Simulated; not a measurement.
# Cd, PBEsol with spin-orbit coupling: a self-consistent calculation at fixed positions

Program: an electronic-structure code (development build), plane waves with its own PAW datasets. The cell is a known structure type with other elements put in, then strained and with its atoms displaced. It was generated, and needn't be a real material.

## Input

Lengths are in Å, energies in eV and positions fractional. Keys for the starting density, mixing and convergence are left out.

```yaml
crystal:
  lattice:
    - [2.923299, -0.026345, -0.122498]
    - [0.950018, 2.742051, -0.076682]
    - [0.856827, 0.644456, 2.507796]
  atoms:
    - { symbol: Cd, position: [0.959545, 0.858289, 0.018856] }
kpoints:
  mp_grid: { grid: [7, 7, 7], shift: [0.0, 0.5, 0.0] }
magnetization:
  noncollinear: true
  spin_orbit: true
scf:
  occupations: { method: cold, width: 0.0338 }
hamiltonian:
  pseudopotentials: { kind: paw_fr }
  xc: pbesol
basis:
  ecutwfc: 420
```

## Result

- Free energy: -8186.5766 eV per cell, -8186.5766 eV per atom (its zero depends on the PAW datasets)
- Energy extrapolated to zero smearing: -8186.5765 eV per cell
- Valence electrons: 20
- k-points at the start of the run: 172
- Spin: spinor wavefunctions, with every site's spin moment under 0.01 μB

Electrons near each atom are the smooth valence density's integral over a sphere (radii in Å: Cd 1.40). The spheres may overlap, only waves up to 11 Å⁻¹ are summed, and the values aren't ionic charges.

| Atom | Electrons |
|---|---|
| Cd 1 | 18.85 |

Long-wave Fourier components of the smooth valence density, as its integral over the cell times exp(-iG·r), in electrons:

| h k l | d, Å | Re | Im |
|---|---|---|---|
| 1 0 0 | 2.719 | 12.1 | 3.14 |
| 0 1 0 | 2.674 | 7.75 | 9.58 |
| 0 0 1 | 2.550 | 11.7 | -1.40 |
| 1 1 0 | 2.214 | 4.27 | 9.42 |
| 0 1 1 | 2.110 | 7.02 | 6.84 |
| 1 1 1 | 2.075 | 4.97 | 8.21 |
| 1 0 1 | 2.074 | 9.52 | 1.30 |
| 1 0 -1 | 1.701 | 6.83 | 2.67 |
| 1 -1 0 | 1.699 | 5.89 | -4.35 |
| 0 1 -1 | 1.661 | 3.76 | 5.97 |
| 1 1 -1 | 1.438 | 1.62 | 5.10 |
| 1 -1 -1 | 1.432 | 4.60 | -2.62 |
| 2 1 1 | 1.399 | 1.45 | 4.84 |
| 1 2 1 | 1.398 | -1.71 | 4.74 |

This state isn't known to be the ground state.
